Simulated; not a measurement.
# Mo4O8, r2SCAN: a self-consistent calculation at fixed positions

Program: an electronic-structure code (development build), plane waves with its own PAW datasets. The cell is strained, with displaced atoms. It was generated, and needn't be a real material.

## Input

Lengths are in Å, energies in eV and positions fractional. Keys for the starting density, mixing and convergence are left out.

```yaml
crystal:
  lattice:
    - [5.542224, -0.012043, -0.045628]
    - [-0.010426, 4.866077, -0.016522]
    - [2.647289, -0.022257, 4.772156]
  atoms:
    - { symbol: Mo, position: [0.234079, 0.982436, 0.997404] }
    - { symbol: Mo, position: [0.254133, 0.483395, 0.497402] }
    - { symbol: Mo, position: [0.801206, 0.013871, 0.983122] }
    - { symbol: Mo, position: [0.70713, 0.511411, 0.525408] }
    - { symbol: O, position: [0.861776, 0.191668, 0.249706] }
    - { symbol: O, position: [0.606397, 0.717417, 0.268594] }
    - { symbol: O, position: [0.114346, 0.777225, 0.799136] }
    - { symbol: O, position: [0.391026, 0.267334, 0.719402] }
    - { symbol: O, position: [0.088338, 0.701231, 0.28564] }
    - { symbol: O, position: [0.384065, 0.198852, 0.218544] }
    - { symbol: O, position: [0.919592, 0.300999, 0.67985] }
    - { symbol: O, position: [0.576591, 0.771205, 0.797515] }
kpoints:
  mp_grid: { grid: [4, 4, 4], shift: [0.5, 0.5, 0.5] }
magnetization:
  spin_polarized: false
scf:
  occupations: { method: cold, width: 0.2278 }
  lower_state_search: "off"
hamiltonian:
  pseudopotentials: { kind: paw }
  xc: r2scan
basis:
  ecutwfc: 500
```

## Result

- Free energy: -24421.5895 eV per cell, -2035.1325 eV per atom (its zero depends on the PAW datasets)
- Energy extrapolated to zero smearing: -24421.5987 eV per cell
- Valence electrons: 104
- k-points at the start of the run: 32
- Spin: not polarised

Electrons near each atom are the smooth valence density's integral over a sphere (radii in Å: Mo 1.40, O 0.95). The spheres may overlap, only waves up to 11 Å⁻¹ are summed, and the values aren't ionic charges.

| Atom | Electrons |
|---|---|
| Mo 1 | 13.78 |
| Mo 2 | 13.47 |
| Mo 3 | 13.40 |
| Mo 4 | 13.54 |
| O 5 | 5.85 |
| O 6 | 5.77 |
| O 7 | 5.97 |
| O 8 | 5.87 |
| O 9 | 5.80 |
| O 10 | 5.80 |
| O 11 | 5.89 |
| O 12 | 5.88 |

Long-wave Fourier components of the smooth valence density, as the integral over the cell of the density times exp(-iG·r), in electrons:

| h k l | d, Å | Re | Im |
|---|---|---|---|
| 1 0 0 | 4.869 | 0.94 | -1.77 |
| 0 1 0 | 4.866 | 0.27 | 0.34 |
| 0 0 1 | 4.794 | -0.77 | 1.84 |
| 1 0 1 | 4.727 | 5.33 | -1.71 |
| 1 -1 0 | 3.442 | 4.77 | 0.25 |
| 1 1 0 | 3.441 | 4.99 | -0.79 |
| 0 1 -1 | 3.427 | 35.9 | 5.20 |
| 0 1 1 | 3.403 | 35.5 | 2.17 |
| 1 -1 1 | 3.403 | -0.15 | -1.63 |
| 1 1 1 | 3.378 | 6.81 | 0.47 |
| 1 0 -1 | 2.810 | 2.36 | -0.70 |
| 2 0 1 | 2.770 | 0.49 | 5.07 |
| 1 0 2 | 2.728 | 3.83 | 0.82 |
| 1 1 -1 | 2.437 | 0.30 | -0.06 |

This state isn't known to be the ground state.
